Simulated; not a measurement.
# Ge2ZnI5Te, PBE: a self-consistent calculation at fixed positions

Program: an electronic-structure code (development build), plane waves with its own PAW datasets. The cell is a crystal's, with a point defect. It was generated, and needn't be a real material.

## Input

Lengths are in Å, energies in eV and positions fractional. Keys for the starting density, mixing and convergence are left out.

```yaml
crystal:
  lattice:
    - [0.057942, 6.141399, 0.090889]
    - [5.487105, -3.01736, -0.045317]
    - [1.431537, -0.139324, -10.192986]
  atoms:
    - { symbol: Ge, position: [0.159075, 0.332377, 0.747639] }
    - { symbol: Ge, position: [0.846759, 0.673515, 0.22267] }
    - { symbol: Zn, position: [0.954895, 0.979275, 0.011937] }
    - { symbol: I, position: [0.515832, 0.992146, 0.715026] }
    - { symbol: I, position: [0.553073, 0.067855, 0.277358] }
    - { symbol: I, position: [0.304477, 0.572031, 0.070965] }
    - { symbol: I, position: [0.733768, 0.405299, 0.92421] }
    - { symbol: Te, position: [0.172996, 0.36558, 0.413853] }
    - { symbol: I, position: [0.770923, 0.609317, 0.575361] }
kpoints:
  mp_grid: { grid: [4, 4, 2], shift: [0.0, 0.5, 0.5] }
magnetization:
  spin_polarized: true
scf:
  occupations: { method: fermi_dirac }
hamiltonian:
  pseudopotentials: { kind: paw }
  xc: pbe
total_charge: -1
basis:
  ecutwfc: 420
```

## Result

- Free energy: -56444.8115 eV per cell, -6271.6457 eV per atom (its zero depends on the PAW datasets)
- Energy extrapolated to zero smearing: -56444.6883 eV per cell
- Valence electrons: 142
- k-points at the start of the run: 16
- Spin: collinear
- Total spin moment of the cell: about -0.8 μB

Electrons near each atom are the smooth valence density's integral over a sphere (radii in Å: Ge 1.40, Zn 1.40, I 1.40, Te 1.40). The spheres may overlap, only waves up to 11 Å⁻¹ are summed, and the values aren't ionic charges. The spin moments are the program's own, from other spheres that don't overlap.

| Atom | Electrons | Spin moment, μB |
|---|---|---|
| Ge 1 | 12.22 | 0.02 |
| Ge 2 | 12.32 | 0.01 |
| Zn 3 | 10.93 | 0.00 |
| I 4 | 15.02 | -0.01 |
| I 5 | 15.01 | -0.07 |
| I 6 | 15.03 | -0.03 |
| I 7 | 15.04 | -0.02 |
| Te 8 | 13.85 | -0.42 |
| I 9 | 15.02 | -0.10 |

Long-wave Fourier components of the smooth valence density, as its integral over the cell times exp(-iG·r), in electrons:

| h k l | d, Å | Re | Im |
|---|---|---|---|
| 0 0 1 | 10.190 | 8.81 | -0.83 |
| 0 1 0 | 5.461 | -18.3 | -6.20 |
| 1 0 0 | 5.405 | -2.40 | 11.9 |
| 1 -1 0 | 5.299 | -2.84 | 4.24 |
| 0 1 1 | 5.120 | 11.0 | 2.62 |
| 0 0 2 | 5.095 | -7.29 | -6.50 |
| 1 -1 -1 | 4.892 | -0.32 | 2.93 |
| 1 0 1 | 4.862 | 2.75 | -0.83 |
| 1 0 -1 | 4.692 | 5.02 | 4.01 |
| 0 1 -1 | 4.556 | -11.5 | 3.51 |
| 1 -1 1 | 4.532 | -2.04 | -0.68 |
| 0 1 2 | 4.015 | 4.51 | 6.08 |
| 1 -1 -2 | 3.857 | 24.3 | 8.16 |
| 1 0 2 | 3.789 | 21.1 | 3.76 |

This state isn't known to be the ground state.
